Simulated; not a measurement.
# Cl6Se2Pd, PBE with spin-orbit coupling: a self-consistent calculation at fixed positions

Program: an electronic-structure code (development build), plane waves with its own PAW datasets. The cell is a known structure type with other elements put in, then strained and with its atoms displaced. It was generated, and needn't be a real material.

## Input

Lengths are in Å, energies in eV and positions fractional. Keys for the starting density, mixing and convergence are left out.

```yaml
crystal:
  lattice:
    - [4.269704, -0.138865, 0.031778]
    - [-0.735015, 7.067798, 0.084459]
    - [-1.016026, -2.033506, 7.74664]
  atoms:
    - { symbol: Cl, position: [0.394757, 0.992974, 0.273443] }
    - { symbol: Cl, position: [0.607611, 0.99341, 0.724386] }
    - { symbol: Cl, position: [0.256408, 0.313353, 0.046253] }
    - { symbol: Cl, position: [0.74631, 0.699732, 0.947962] }
    - { symbol: Se, position: [0.195695, 0.266587, 0.294017] }
    - { symbol: Se, position: [0.812846, 0.729951, 0.716683] }
    - { symbol: Pd, position: [0.493916, 0.503748, 0.498165] }
    - { symbol: Cl, position: [0.184794, 0.355866, 0.657797] }
    - { symbol: Cl, position: [0.799545, 0.637579, 0.341946] }
kpoints:
  mp_grid: { grid: [4, 3, 3], shift: [0.5, 0.5, 0.5] }
magnetization:
  noncollinear: true
  spin_orbit: true
scf:
  occupations: { method: fermi_dirac }
hamiltonian:
  pseudopotentials: { kind: paw_fr }
  xc: pbe
basis:
  ecutwfc: 420
```

## Result

- Free energy: -24392.5088 eV per cell, -2710.2788 eV per atom (its zero depends on the PAW datasets)
- Energy extrapolated to zero smearing: -24392.5087 eV per cell
- Valence electrons: 92
- k-points at the start of the run: 18
- Spin: spinor wavefunctions, with every site's spin moment under 0.01 μB

Electrons near each atom are the smooth valence density's integral over a sphere (radii in Å: Cl 1.28, Se 1.40, Pd 1.40). The spheres may overlap, only waves up to 11 Å⁻¹ are summed, and the values aren't ionic charges.

| Atom | Electrons |
|---|---|
| Cl 1 | 6.17 |
| Cl 2 | 6.21 |
| Cl 3 | 6.22 |
| Cl 4 | 6.39 |
| Se 5 | 15.31 |
| Se 6 | 15.56 |
| Pd 7 | 17.88 |
| Cl 8 | 6.24 |
| Cl 9 | 6.30 |

Long-wave Fourier components of the smooth valence density, as its integral over the cell times exp(-iG·r), in electrons:

| h k l | d, Å | Re | Im |
|---|---|---|---|
| 0 0 1 | 7.780 | -20.7 | 0.24 |
| 0 1 0 | 6.827 | -19.5 | 0.85 |
| 0 1 -1 | 5.896 | 37.8 | 0.53 |
| 0 1 1 | 4.603 | -7.45 | 0.64 |
| 1 0 0 | 4.187 | -9.45 | -0.56 |
| 1 0 -1 | 3.935 | 34.1 | -0.13 |
| 0 0 2 | 3.890 | -12.9 | 1.91 |
| 1 -1 0 | 3.866 | 41.2 | 0.79 |
| 0 1 -2 | 3.804 | -19.7 | -0.39 |
| 1 0 1 | 3.481 | -12.1 | 2.23 |
| 1 -1 1 | 3.467 | -11.4 | -0.98 |
| 1 -1 -1 | 3.457 | -11.9 | -0.72 |
| 0 2 -1 | 3.452 | -13.5 | 1.75 |
| 0 2 0 | 3.413 | -9.24 | 0.07 |

This state isn't known to be the ground state.
